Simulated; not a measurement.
# AsIr2F6, r2SCAN: a self-consistent calculation at fixed positions

Program: an electronic-structure code (development build), plane waves with its own PAW datasets. The cell is a known structure type with other elements put in, at an estimated volume. It was generated, and needn't be a real material.

## Input

Lengths are in Å, energies in eV and positions fractional. Keys for the starting density, mixing and convergence are left out.

```yaml
crystal:
  lattice:
    - [3.16580862, 5.48333865, 0.0]
    - [-3.16580862, 5.48333865, 0.0]
    - [0.0, 0.0, 4.92634636]
  atoms:
    - { symbol: As, position: [0.0, 0.0, 0.0] }
    - { symbol: Ir, position: [0.6667, 0.6666, 0.703] }
    - { symbol: Ir, position: [0.3333, 0.3334, 0.297] }
    - { symbol: F, position: [0.3126, 0.8437, 0.2324] }
    - { symbol: F, position: [0.8437, 0.3126, 0.2324] }
    - { symbol: F, position: [0.8437, 0.8437, 0.2324] }
    - { symbol: F, position: [0.1563, 0.1563, 0.7676] }
    - { symbol: F, position: [0.1563, 0.6874, 0.7676] }
    - { symbol: F, position: [0.6874, 0.1563, 0.7676] }
kpoints:
  mp_grid: { grid: [4, 4, 4], shift: [0.0, 0.0, 0.5] }
magnetization:
  spin_polarized: false
scf:
  occupations: { method: fermi_dirac }
  lower_state_search: "off"
hamiltonian:
  pseudopotentials: { kind: paw }
  xc: r2scan
basis:
  ecutwfc: 500
```

## Result

- Free energy: -33602.1515 eV per cell, -3733.5724 eV per atom (its zero depends on the PAW datasets)
- Energy extrapolated to zero smearing: -33601.7543 eV per cell
- Valence electrons: 91
- k-points at the start of the run: 20
- Spin: not polarised

Electrons near each atom are the smooth valence density's integral over a sphere (radii in Å: As 1.40, Ir 1.40, F 0.96). The spheres may overlap, only waves up to 11 Å⁻¹ are summed, and the values aren't ionic charges.

| Atom | Electrons |
|---|---|
| As 1 | 13.84 |
| Ir 2 | 15.06 |
| Ir 3 | 15.06 |
| F 4 | 6.62 |
| F 5 | 6.62 |
| F 6 | 6.62 |
| F 7 | 6.62 |
| F 8 | 6.62 |
| F 9 | 6.62 |

Long-wave Fourier components of the smooth valence density, as its integral over the cell times exp(-iG·r), in electrons:

| h k l | d, Å | Re | Im |
|---|---|---|---|
| 0 1 0 | 5.483 | 8.17 | 0.00 |
| 1 0 0 | 5.483 | 8.19 | 0.00 |
| 1 1 0 | 5.483 | 8.19 | 0.00 |
| 0 0 1 | 4.926 | 8.58 | 0.00 |
| 0 1 1 | 3.665 | 4.79 | 0.00 |
| 0 1 -1 | 3.665 | 25.5 | 0.00 |
| 1 0 1 | 3.665 | 4.78 | 0.00 |
| 1 0 -1 | 3.665 | 25.5 | 0.00 |
| 1 1 1 | 3.665 | 25.5 | 0.00 |
| 1 1 -1 | 3.665 | 4.78 | 0.00 |
| 1 2 0 | 3.166 | 20.0 | 0.00 |
| 1 -1 0 | 3.166 | 20.0 | 0.00 |
| 2 1 0 | 3.166 | 20.0 | 0.00 |
| 0 2 0 | 2.742 | -15.2 | 0.00 |

This state isn't known to be the ground state.
